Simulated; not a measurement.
# Ga4Ni2Y2, PBE: a self-consistent calculation at fixed positions

Program: an electronic-structure code (development build), plane waves with its own PAW datasets. The cell matches entry 1523101 of the Crystallography Open Database, at 0.998 times its volume per atom.

## Input

Lengths are in Å, energies in eV and positions fractional. Keys for the starting density, mixing and convergence are left out.

```yaml
crystal:
  lattice:
    - [4.127874, 0.0, 0.0]
    - [2.063937, -5.021198, 0.0]
    - [0.0, 0.0, -6.614991]
  atoms:
    - { symbol: Ga, position: [0.356, 0.288, 0.944] }
    - { symbol: Ga, position: [0.644, 0.712, 0.444] }
    - { symbol: Ga, position: [0.644, 0.712, 0.056] }
    - { symbol: Ga, position: [0.356, 0.288, 0.556] }
    - { symbol: Ni, position: [0.791, 0.418, 0.75] }
    - { symbol: Ni, position: [0.209, 0.582, 0.25] }
    - { symbol: "Y", position: [0.072, 0.856, 0.75] }
    - { symbol: "Y", position: [0.928, 0.144, 0.25] }
kpoints:
  mp_grid: { grid: [5, 4, 3], shift: [0.0, 0.5, 0.5] }
magnetization:
  spin_polarized: false
scf:
  occupations: { method: fermi_dirac }
  lower_state_search: "off"
hamiltonian:
  pseudopotentials: { kind: paw }
  xc: pbe
basis:
  ecutwfc: 420
```

## Result

- Free energy: -34514.1592 eV per cell, -4314.2699 eV per atom (its zero depends on the PAW datasets)
- Energy extrapolated to zero smearing: -34514.1012 eV per cell
- Valence electrons: 110
- k-points at the start of the run: 20
- Spin: not polarised

Electrons near each atom are the smooth valence density's integral over a sphere (radii in Å: Ga 1.40, Ni 1.38, Y 1.40). The spheres may overlap, only waves up to 11 Å⁻¹ are summed, and the values aren't ionic charges.

| Atom | Electrons |
|---|---|
| Ga 1 | 12.27 |
| Ga 2 | 12.27 |
| Ga 3 | 12.27 |
| Ga 4 | 12.27 |
| Ni 5 | 17.85 |
| Ni 6 | 17.85 |
| Y 7 | 8.95 |
| Y 8 | 8.95 |

Long-wave Fourier components of the smooth valence density, as its integral over the cell times exp(-iG·r), in electrons:

| h k l | d, Å | Re | Im |
|---|---|---|---|
| 0 1 0 | 5.021 | -28.8 | 0.00 |
| 0 1 1 | 3.999 | 18.1 | 0.00 |
| 0 1 -1 | 3.999 | -18.1 | 0.00 |
| 1 0 0 | 3.818 | -5.59 | 0.00 |
| 1 1 0 | 3.818 | -5.59 | 0.00 |
| 0 0 2 | 3.308 | -11.0 | 0.00 |
| 1 0 1 | 3.307 | -12.2 | 0.00 |
| 1 0 -1 | 3.307 | 12.2 | 0.00 |
| 1 1 1 | 3.307 | 12.2 | 0.00 |
| 1 1 -1 | 3.307 | -12.2 | 0.00 |
| 0 1 2 | 2.762 | 10.7 | 0.00 |
| 0 1 -2 | 2.762 | 10.7 | 0.00 |
| 1 2 0 | 2.600 | 14.7 | 0.00 |
| 1 -1 0 | 2.600 | 14.7 | 0.00 |

This state isn't known to be the ground state.
